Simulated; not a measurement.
# Hg2GeRb4, r2SCAN: a self-consistent calculation at fixed positions

Program: an electronic-structure code (development build), plane waves with its own PAW datasets. The cell is disordered. It was generated, and needn't be a real material.

## Input

Lengths are in Å, energies in eV and positions fractional. Keys for the starting density, mixing and convergence are left out.

```yaml
crystal:
  lattice:
    - [7.41733, 0.377615, -0.722174]
    - [0.065352, 6.330143, -0.056563]
    - [0.363235, -0.859801, 6.300822]
  atoms:
    - { symbol: Hg, position: [0.852397, 0.882296, 0.974522] }
    - { symbol: Ge, position: [0.145437, 0.98748, 0.764558] }
    - { symbol: Rb, position: [0.439294, 0.585665, 0.535683] }
    - { symbol: Rb, position: [0.694759, 0.398236, 0.017079] }
    - { symbol: Rb, position: [0.962157, 0.530903, 0.552133] }
    - { symbol: Rb, position: [0.69788, 0.042749, 0.45917] }
    - { symbol: Hg, position: [0.184329, 0.615392, 0.031653] }
kpoints:
  mp_grid: { grid: [3, 3, 3], shift: [0.0, 0.0, 0.5] }
magnetization:
  spin_polarized: false
scf:
  occupations: { method: gaussian, width: 0.0401 }
  lower_state_search: "off"
hamiltonian:
  pseudopotentials: { kind: paw }
  xc: r2scan
basis:
  ecutwfc: 500
```

## Result

- Free energy: -45068.7550 eV per cell, -6438.3936 eV per atom (its zero depends on the PAW datasets)
- Energy extrapolated to zero smearing: -45068.7545 eV per cell
- Valence electrons: 90
- k-points at the start of the run: 14
- Spin: not polarised

Electrons near each atom are the smooth valence density's integral over a sphere (radii in Å: Hg 1.40, Ge 1.40, Rb 1.40). The spheres may overlap, only waves up to 11 Å⁻¹ are summed, and the values aren't ionic charges.

| Atom | Electrons |
|---|---|
| Hg 1 | 18.63 |
| Ge 2 | 12.61 |
| Rb 3 | 7.47 |
| Rb 4 | 7.48 |
| Rb 5 | 7.49 |
| Rb 6 | 7.48 |
| Hg 7 | 18.55 |

Long-wave Fourier components of the smooth valence density, as its integral over the cell times exp(-iG·r), in electrons:

| h k l | d, Å | Re | Im |
|---|---|---|---|
| 1 0 0 | 7.442 | 21.9 | 0.62 |
| 0 0 1 | 6.300 | 22.9 | 13.4 |
| 0 1 0 | 6.256 | 0.71 | 23.7 |
| 1 1 0 | 4.926 | 16.3 | 25.0 |
| 1 0 -1 | 4.900 | 10.0 | -10.6 |
| 0 1 -1 | 4.789 | 3.63 | 3.20 |
| 1 0 1 | 4.722 | 22.8 | 7.31 |
| 1 -1 0 | 4.662 | 0.71 | 1.65 |
| 1 1 -1 | 4.164 | -1.66 | 16.0 |
| 0 1 1 | 4.156 | -1.12 | 26.3 |
| 1 -1 1 | 3.903 | 15.0 | 7.79 |
| 2 0 0 | 3.721 | -16.6 | -7.69 |
| 1 1 1 | 3.648 | 17.4 | 25.3 |
| 1 -1 -1 | 3.610 | -5.60 | -13.4 |

This state isn't known to be the ground state.
